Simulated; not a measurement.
# Ni5Er, PBE +U: a self-consistent calculation at fixed positions

Program: an electronic-structure code (development build), plane waves with its own PAW datasets. The cell is strained, with displaced atoms. It was generated, and needn't be a real material.

## Input

Lengths are in Å, energies in eV and positions fractional. Keys for the starting density, mixing and convergence are left out.

```yaml
crystal:
  lattice:
    - [5.002129, -0.004559, 0.027263]
    - [-2.505013, 4.164026, -0.010799]
    - [0.022264, 0.002671, 4.017401]
  atoms:
    - { symbol: Ni, position: [0.354669, 0.671667, 0.008016], spin: 2.0 }
    - { symbol: Ni, position: [0.694543, 0.390786, 0.012876], spin: 2.0 }
    - { symbol: Er, position: [0.070101, 0.063127, 0.946766], spin: 3.0 }
    - { symbol: Ni, position: [0.516034, 0.056045, 0.516085], spin: 2.0 }
    - { symbol: Ni, position: [0.58131, 0.554058, 0.509999], spin: 2.0 }
    - { symbol: Ni, position: [0.975069, 0.467893, 0.544717], spin: 2.0 }
kpoints:
  mp_grid: { grid: [4, 4, 5], shift: [0.5, 0.0, 0.0] }
magnetization:
  spin_polarized: true
scf:
  occupations: { method: cold, width: 0.2387 }
hamiltonian:
  pseudopotentials: { kind: paw }
  xc: pbe
  hubbard:
    projectors: all-electron-ortho-atomic
    sites:
      - { species: Er, l: f, u: 7.28, j: 0.48 }
      - { species: Ni, l: d, u: 4.98, j: 1.0 }
basis:
  ecutwfc: 420
```

## Result

- Free energy: -41277.2382 eV per cell, -6879.5397 eV per atom (its zero depends on the PAW datasets)
- Energy extrapolated to zero smearing: -41277.2423 eV per cell
- Valence electrons: 112
- k-points at the start of the run: 40
- Spin: collinear
- Total spin moment of the cell: about 5.6 μB

Electrons near each atom are the smooth valence density's integral over a sphere (radii in Å: Ni 1.38, Er 1.40). The spheres may overlap, only waves up to 11 Å⁻¹ are summed, and the values aren't ionic charges. The spin moments are the program's own, from other spheres that don't overlap.

| Atom | Electrons | Spin moment, μB |
|---|---|---|
| Ni 1 | 17.73 | 0.65 |
| Ni 2 | 18.08 | 0.18 |
| Er 3 | 19.87 | 2.96 |
| Ni 4 | 17.94 | 0.76 |
| Ni 5 | 17.92 | 0.83 |
| Ni 6 | 18.11 | 0.38 |

Long-wave Fourier components of the smooth valence density, as its integral over the cell times exp(-iG·r), in electrons:

| h k l | d, Å | Re | Im |
|---|---|---|---|
| 1 -1 0 | 4.291 | -9.58 | -7.12 |
| 1 0 0 | 4.284 | -12.8 | 6.56 |
| 0 1 0 | 4.162 | -18.8 | -6.12 |
| 0 0 1 | 4.017 | 1.38 | 10.3 |
| 1 -1 1 | 2.945 | 16.2 | 5.08 |
| 1 0 1 | 2.945 | 12.8 | -7.06 |
| 1 -1 -1 | 2.920 | 15.9 | 3.02 |
| 1 0 -1 | 2.916 | 10.1 | -20.2 |
| 0 1 1 | 2.892 | 10.8 | 3.17 |
| 0 1 -1 | 2.888 | 5.54 | -1.27 |
| 2 -1 0 | 2.501 | 25.7 | -0.31 |
| 1 -2 0 | 2.428 | 23.7 | -2.19 |
| 1 1 0 | 2.424 | 16.2 | -25.2 |
| 2 -2 0 | 2.145 | 25.9 | -1.72 |

A later search on this cell and these settings reached a lower state, so the state above isn't the ground state. An open f shell has many self-consistent states, and a run often ends in a higher one.
